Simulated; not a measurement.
# O3PbTi, PBE with spin-orbit coupling: a self-consistent calculation at fixed positions

Program: an electronic-structure code (development build), plane waves with its own PAW datasets. The cell is strained, with displaced atoms. It was generated, and needn't be a real material.

## Input

Lengths are in Å, energies in eV and positions fractional. Keys for the starting density, mixing and convergence are left out.

```yaml
crystal:
  lattice:
    - [3.98740381, 0.00339708, -0.01066665]
    - [0.00339708, 3.94890465, 0.00253718]
    - [-0.01129754, 0.00268724, 4.22712161]
  atoms:
    - { symbol: O, position: [0.48962317, 0.99598552, 0.61126356] }
    - { symbol: O, position: [0.0062476, 0.49882667, 0.60398729] }
    - { symbol: O, position: [0.49510893, 0.52493702, 0.13239541] }
    - { symbol: Pb, position: [0.00459461, 0.99340149, 0.00151903] }
    - { symbol: Ti, position: [0.50500637, 0.50978434, 0.52780813], spin: 1, spin_axis: [-0.00267, 0.00064, 1.0] }
kpoints:
  mp_grid: { grid: [5, 5, 4], shift: [0.5, 0.0, 0.0] }
magnetization:
  noncollinear: true
  spin_orbit: true
scf:
  occupations: { method: fermi_dirac, width: 0.118 }
hamiltonian:
  pseudopotentials: { kind: paw_fr }
  xc: pbe
basis:
  ecutwfc: 420
```

## Result

- Free energy: -16150.7595 eV per cell, -3230.1519 eV per atom (its zero depends on the PAW datasets)
- Energy extrapolated to zero smearing: -16150.7594 eV per cell
- Valence electrons: 44
- k-points at the start of the run: 100
- Spin: spinor wavefunctions, with every site's spin moment under 0.01 μB

Electrons near each atom are the smooth valence density's integral over a sphere (radii in Å: O 0.95, Pb 1.40, Ti 1.40). The spheres may overlap, only waves up to 11 Å⁻¹ are summed, and the values aren't ionic charges.

| Atom | Electrons |
|---|---|
| O 1 | 5.67 |
| O 2 | 5.66 |
| O 3 | 5.74 |
| Pb 4 | 11.80 |
| Ti 5 | 12.19 |

Long-wave Fourier components of the smooth valence density, as the integral over the cell of the density times exp(-iG·r), in electrons:

| h k l | d, Å | Re | Im |
|---|---|---|---|
| 0 0 1 | 4.227 | -3.69 | 4.11 |
| 1 0 0 | 3.987 | -4.33 | -0.70 |
| 0 1 0 | 3.949 | -4.27 | 1.81 |
| 1 0 -1 | 2.908 | 10.9 | -1.97 |
| 1 0 1 | 2.893 | 11.1 | 1.66 |
| 0 1 1 | 2.888 | 11.6 | 2.34 |
| 0 1 -1 | 2.884 | 10.8 | -1.83 |
| 1 1 0 | 2.808 | 9.39 | -1.35 |
| 1 -1 0 | 2.803 | 9.32 | 0.57 |
| 1 1 -1 | 2.342 | 8.12 | 6.86 |
| 1 -1 -1 | 2.341 | 7.51 | 6.25 |
| 1 1 1 | 2.336 | 7.89 | -5.93 |
| 1 -1 1 | 2.331 | 8.38 | -6.47 |
| 0 0 2 | 2.114 | 10.6 | -11.5 |

This state isn't known to be the ground state.
